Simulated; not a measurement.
# Rb4As2O8Pd2, a composed functional: a self-consistent calculation at fixed positions

Program: an electronic-structure code (development build), plane waves with its own PAW datasets. The cell is a known structure type with other elements put in, at an estimated volume. It was generated, and needn't be a real material.

## Input

Lengths are in Å, energies in eV and positions fractional. Keys for the starting density, mixing and convergence are left out.

```yaml
crystal:
  lattice:
    - [5.88467742, 0.0, 0.0]
    - [2.94233871, -5.91955564, 0.0]
    - [0.0, 0.0, -8.01068376]
  atoms:
    - { symbol: Rb, position: [0.3959, 0.2082, 0.0] }
    - { symbol: Rb, position: [0.6041, 0.7918, 0.5] }
    - { symbol: As, position: [0.3104, 0.3792, 0.5551] }
    - { symbol: As, position: [0.6896, 0.6208, 0.0551] }
    - { symbol: O, position: [0.1679, 0.6642, 0.5228] }
    - { symbol: O, position: [0.8321, 0.3358, 0.0228] }
    - { symbol: Rb, position: [0.9422, 0.1156, 0.3465] }
    - { symbol: Rb, position: [0.0578, 0.8844, 0.8465] }
    - { symbol: O, position: [0.3682, 0.2636, 0.3581] }
    - { symbol: O, position: [0.6318, 0.7364, 0.8581] }
    - { symbol: Pd, position: [0.7935, 0.413, 0.7676] }
    - { symbol: Pd, position: [0.2065, 0.587, 0.2676] }
    - { symbol: O, position: [0.1182, 0.2922, 0.6604] }
    - { symbol: O, position: [0.8818, 0.7078, 0.1604] }
    - { symbol: O, position: [0.5896, 0.2922, 0.6604] }
    - { symbol: O, position: [0.4104, 0.7078, 0.1604] }
kpoints:
  mp_grid: { grid: [4, 3, 3], shift: [0.0, 0.0, 0.0] }
magnetization:
  spin_polarized: false
scf:
  occupations: { method: tetrahedron }
  lower_state_search: "off"
hamiltonian:
  pseudopotentials: { kind: paw }
  xc: { exchange: { rpw86: 0.19, rpbe: 0.81 }, correlation: pbe }
basis:
  ecutwfc: 420
```

## Result

- Free energy: -41381.7222 eV per cell, -2586.3576 eV per atom (its zero depends on the PAW datasets)
- Valence electrons: 150
- k-points at the start of the run: 14
- Spin: not polarised

Electrons near each atom are the smooth valence density's integral over a sphere (radii in Å: Rb 1.40, As 1.40, O 0.95, Pd 1.40). The spheres may overlap, only waves up to 11 Å⁻¹ are summed, and the values aren't ionic charges.

| Atom | Electrons |
|---|---|
| Rb 1 | 7.49 |
| Rb 2 | 7.49 |
| As 3 | 16.72 |
| As 4 | 16.72 |
| O 5 | 5.78 |
| O 6 | 5.78 |
| Rb 7 | 7.48 |
| Rb 8 | 7.48 |
| O 9 | 5.78 |
| O 10 | 5.78 |
| Pd 11 | 17.96 |
| Pd 12 | 17.96 |
| O 13 | 5.82 |
| O 14 | 5.82 |
| O 15 | 5.82 |
| O 16 | 5.82 |

Long-wave Fourier components of the smooth valence density, as its integral over the cell times exp(-iG·r), in electrons:

| h k l | d, Å | Re | Im |
|---|---|---|---|
| 0 1 0 | 5.920 | -44.6 | 0.00 |
| 1 0 0 | 5.270 | -2.45 | 0.00 |
| 1 1 0 | 5.270 | -2.45 | 0.00 |
| 0 1 1 | 4.761 | 22.2 | 15.4 |
| 0 1 -1 | 4.761 | -22.2 | 15.4 |
| 1 0 1 | 4.402 | -20.4 | 29.1 |
| 1 0 -1 | 4.402 | 20.4 | 29.1 |
| 1 1 1 | 4.402 | 20.4 | -29.1 |
| 1 1 -1 | 4.402 | -20.4 | -29.1 |
| 0 0 2 | 4.005 | -3.55 | -9.64 |
| 0 1 2 | 3.317 | 6.83 | 16.9 |
| 0 1 -2 | 3.317 | 6.83 | -16.9 |
| 1 2 0 | 3.278 | 8.01 | 0.00 |
| 1 -1 0 | 3.278 | 8.01 | 0.00 |

This state isn't known to be the ground state.
